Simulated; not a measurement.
# OsF6KCl4Be2, r2SCAN: a self-consistent calculation at fixed positions

Program: an electronic-structure code (development build), plane waves with its own PAW datasets. The cell is a stack of two films. It was generated, and needn't be a real material.

## Input

Lengths are in Å, energies in eV and positions fractional. Keys for the starting density, mixing and convergence are left out.

```yaml
crystal:
  lattice:
    - [4.908657, -0.121729, 0.109618]
    - [-0.421628, 5.374487, -0.099054]
    - [0.21781, -0.183185, 10.4749]
  atoms:
    - { symbol: Os, position: [0.729423, 0.073678, 0.432063] }
    - { symbol: F, position: [0.872455, 0.860968, 0.32884] }
    - { symbol: F, position: [0.534255, 0.238114, 0.299644] }
    - { symbol: F, position: [0.567073, 0.982694, 0.018219] }
    - { symbol: F, position: [0.72273, 0.48486, 0.070048] }
    - { symbol: F, position: [0.019903, 0.108187, 0.099992] }
    - { symbol: F, position: [0.996949, 0.28705, 0.376323] }
    - { symbol: K, position: [0.292102, 0.64704, 0.19534] }
    - { symbol: Cl, position: [0.764022, 0.747558, 0.844578] }
    - { symbol: Cl, position: [0.767715, 0.348905, 0.605472] }
    - { symbol: Cl, position: [0.252808, 0.76807, 0.618136] }
    - { symbol: Cl, position: [0.274703, 0.340558, 0.847465] }
    - { symbol: Be, position: [0.012125, 0.52221, 0.746329] }
    - { symbol: Be, position: [0.527869, 0.565942, 0.72173] }
kpoints:
  mp_grid: { grid: [4, 4, 2], shift: [0.0, 0.5, 0.0] }
magnetization:
  spin_polarized: false
scf:
  occupations: { method: fermi_dirac }
  lower_state_search: "off"
hamiltonian:
  pseudopotentials: { kind: paw }
  xc: r2scan
basis:
  ecutwfc: 500
```

## Result

- Free energy: -22315.3066 eV per cell, -1593.9505 eV per atom (its zero depends on the PAW datasets)
- Energy extrapolated to zero smearing: -22315.0380 eV per cell
- Valence electrons: 99
- k-points at the start of the run: 16
- Spin: not polarised

Electrons near each atom are the smooth valence density's integral over a sphere (radii in Å: Os 1.40, F 0.96, K 1.40, Cl 1.28, Be 1.31). The spheres may overlap, only waves up to 11 Å⁻¹ are summed, and the values aren't ionic charges.

| Atom | Electrons |
|---|---|
| Os 1 | 15.71 |
| F 2 | 6.83 |
| F 3 | 6.62 |
| F 4 | 6.48 |
| F 5 | 6.50 |
| F 6 | 6.44 |
| F 7 | 6.84 |
| K 8 | 7.79 |
| Cl 9 | 6.29 |
| Cl 10 | 6.45 |
| Cl 11 | 6.26 |
| Cl 12 | 6.24 |
| Be 13 | 2.34 |
| Be 14 | 2.45 |

Long-wave Fourier components of the smooth valence density, as its integral over the cell times exp(-iG·r), in electrons:

| h k l | d, Å | Re | Im |
|---|---|---|---|
| 0 0 1 | 10.463 | -4.99 | -16.6 |
| 0 1 0 | 5.360 | 7.36 | -9.55 |
| 0 0 2 | 5.231 | 2.26 | 6.86 |
| 1 0 0 | 4.881 | 0.73 | 20.0 |
| 0 1 -1 | 4.836 | 0.90 | 18.2 |
| 0 1 1 | 4.708 | -15.3 | -2.87 |
| 1 0 1 | 4.493 | 0.99 | -10.9 |
| 1 0 -1 | 4.357 | -12.7 | -5.26 |
| 0 1 -2 | 3.808 | 2.91 | -17.3 |
| 1 -1 0 | 3.807 | -6.49 | 12.3 |
| 0 1 2 | 3.683 | 20.1 | 3.37 |
| 1 0 2 | 3.642 | -12.6 | 16.1 |
| 1 -1 1 | 3.642 | 19.3 | -3.41 |
| 1 -1 -1 | 3.516 | 6.64 | -7.81 |

This state isn't known to be the ground state.
